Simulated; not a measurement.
# OC3I4, BLYP: a self-consistent calculation at fixed positions

Program: an electronic-structure code (development build), plane waves with its own PAW datasets. The system is an isolated atom, molecule or cluster in a periodic box.

## Input

Lengths are in Å, energies in eV and positions fractional. Keys for the starting density, mixing and convergence are left out.

```yaml
crystal:
  lattice:
    - [14.257776, 0.0, 0.0]
    - [0.0, 13.181867, 0.0]
    - [0.0, 0.0, 12.809424]
  atoms:
    - { symbol: O, position: [0.67567642, 0.393930564, 0.495204049] }
    - { symbol: C, position: [0.591156858, 0.414863362, 0.487852623] }
    - { symbol: C, position: [0.502193409, 0.441468092, 0.470794583] }
    - { symbol: C, position: [0.470523204, 0.549256368, 0.506881594] }
    - { symbol: I, position: [0.424720706, 0.350794991, 0.360994608] }
    - { symbol: I, position: [0.496171423, 0.649205009, 0.378222093] }
    - { symbol: I, position: [0.54713844, 0.598567338, 0.639005392] }
    - { symbol: I, position: [0.32432358, 0.550704929, 0.54334149] }
kpoints:
  mp_grid: { grid: [1, 1, 1], shift: [0.0, 0.0, 0.0] }
magnetization:
  spin_polarized: false
scf:
  occupations: { method: fermi_dirac }
  lower_state_search: "off"
hamiltonian:
  pseudopotentials: { kind: paw }
  xc: blyp
basis:
  ecutwfc: 420
```

## Result

- Free energy: -31442.4942 eV per cell, -3930.3118 eV per atom (its zero depends on the PAW datasets)
- Energy extrapolated to zero smearing: -31442.4938 eV per cell
- Valence electrons: 86
- k-points at the start of the run: 1
- Spin: not polarised

Electrons near each atom are the smooth valence density's integral over a sphere (radii in Å: O 0.95, C 1.06, I 1.40). The spheres may overlap, only waves up to 11 Å⁻¹ are summed, and the values aren't ionic charges.

| Atom | Electrons |
|---|---|
| O 1 | 5.80 |
| C 2 | 4.85 |
| C 3 | 4.38 |
| C 4 | 3.94 |
| I 5 | 15.05 |
| I 6 | 15.13 |
| I 7 | 15.13 |
| I 8 | 15.12 |

Long-wave Fourier components of the smooth valence density, as its integral over the cell times exp(-iG·r), in electrons:

| h k l | d, Å | Re | Im |
|---|---|---|---|
| 1 0 0 | 14.258 | -68.1 | -11.1 |
| 0 1 0 | 13.182 | -63.7 | 8.86 |
| 0 0 1 | 12.809 | -66.2 | -7.96 |
| 1 1 0 | 9.679 | 49.7 | -0.04 |
| 1 -1 0 | 9.679 | 48.2 | 18.2 |
| 1 0 1 | 9.529 | 45.3 | 18.2 |
| 1 0 -1 | 9.529 | 55.7 | -0.05 |
| 0 1 1 | 9.187 | 40.6 | -5.43 |
| 0 1 -1 | 9.187 | 60.2 | -6.75 |
| 1 1 1 | 7.722 | -30.9 | -0.99 |
| 1 1 -1 | 7.722 | -50.5 | -2.56 |
| 1 -1 1 | 7.722 | -38.9 | -19.6 |
| 1 -1 -1 | 7.722 | -28.7 | -8.76 |
| 2 0 0 | 7.129 | 32.6 | 10.4 |

This state isn't known to be the ground state.
